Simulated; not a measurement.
# F6NaBiCs2, PBE: a self-consistent calculation at fixed positions

Program: an electronic-structure code (development build), plane waves with its own PAW datasets. The cell is strained, with displaced atoms. It was generated, and needn't be a real material.

## Input

Lengths are in Å, energies in eV and positions fractional. Keys for the starting density, mixing and convergence are left out.

```yaml
crystal:
  lattice:
    - [0.037533, 4.462415, 4.61989]
    - [4.816595, -0.078052, 4.735474]
    - [4.844047, 4.605451, -0.105503]
  atoms:
    - { symbol: F, position: [0.75587, 0.226305, 0.264164] }
    - { symbol: F, position: [0.195325, 0.721157, 0.269064] }
    - { symbol: F, position: [0.265995, 0.757457, 0.740188] }
    - { symbol: F, position: [0.78485, 0.229977, 0.755449] }
    - { symbol: F, position: [0.231851, 0.214382, 0.759451] }
    - { symbol: F, position: [0.756831, 0.780165, 0.251347] }
    - { symbol: Na, position: [0.498259, 0.528338, 0.467295] }
    - { symbol: Bi, position: [0.004684, 0.970322, 0.023893] }
    - { symbol: Cs, position: [0.237779, 0.268248, 0.254674] }
    - { symbol: Cs, position: [0.747605, 0.75577, 0.739497] }
kpoints:
  mp_grid: { grid: [4, 4, 3], shift: [0.5, 0.5, 0.0] }
magnetization:
  spin_polarized: false
scf:
  occupations: { method: fermi_dirac }
  lower_state_search: "off"
hamiltonian:
  pseudopotentials: { kind: paw }
  xc: pbe
basis:
  ecutwfc: 420
```

## Result

- Free energy: -30083.5877 eV per cell, -3008.3588 eV per atom (its zero depends on the PAW datasets)
- Energy extrapolated to zero smearing: -30083.5877 eV per cell
- Valence electrons: 84
- k-points at the start of the run: 24
- Spin: not polarised

Electrons near each atom are the smooth valence density's integral over a sphere (radii in Å: F 0.96, Na 1.40, Bi 1.40, Cs 1.40). The spheres may overlap, only waves up to 11 Å⁻¹ are summed, and the values aren't ionic charges.

| Atom | Electrons |
|---|---|
| F 1 | 6.66 |
| F 2 | 6.76 |
| F 3 | 6.66 |
| F 4 | 6.68 |
| F 5 | 6.68 |
| F 6 | 6.73 |
| Na 7 | 8.22 |
| Bi 8 | 12.83 |
| Cs 9 | 6.69 |
| Cs 10 | 6.69 |

Long-wave Fourier components of the smooth valence density, as its integral over the cell times exp(-iG·r), in electrons:

| h k l | d, Å | Re | Im |
|---|---|---|---|
| 0 0 1 | 5.538 | 2.03 | -3.15 |
| 0 1 0 | 5.494 | 6.94 | 3.50 |
| 1 1 1 | 5.369 | 12.0 | 0.33 |
| 1 0 0 | 5.312 | 8.37 | -0.11 |
| 0 1 1 | 4.811 | 20.3 | 1.55 |
| 1 1 0 | 4.726 | 19.8 | 2.51 |
| 1 0 1 | 4.569 | 20.5 | -1.83 |
| 1 2 1 | 3.376 | 11.5 | 2.69 |
| 1 0 -1 | 3.367 | 10.5 | 1.27 |
| 0 1 -1 | 3.366 | 10.8 | -2.97 |
| 1 1 2 | 3.336 | 10.9 | 0.15 |
| 1 -1 0 | 3.290 | 11.0 | 2.95 |
| 2 1 1 | 3.210 | 13.0 | -3.32 |
| 0 1 2 | 2.905 | 0.17 | -2.29 |

This state isn't known to be the ground state.
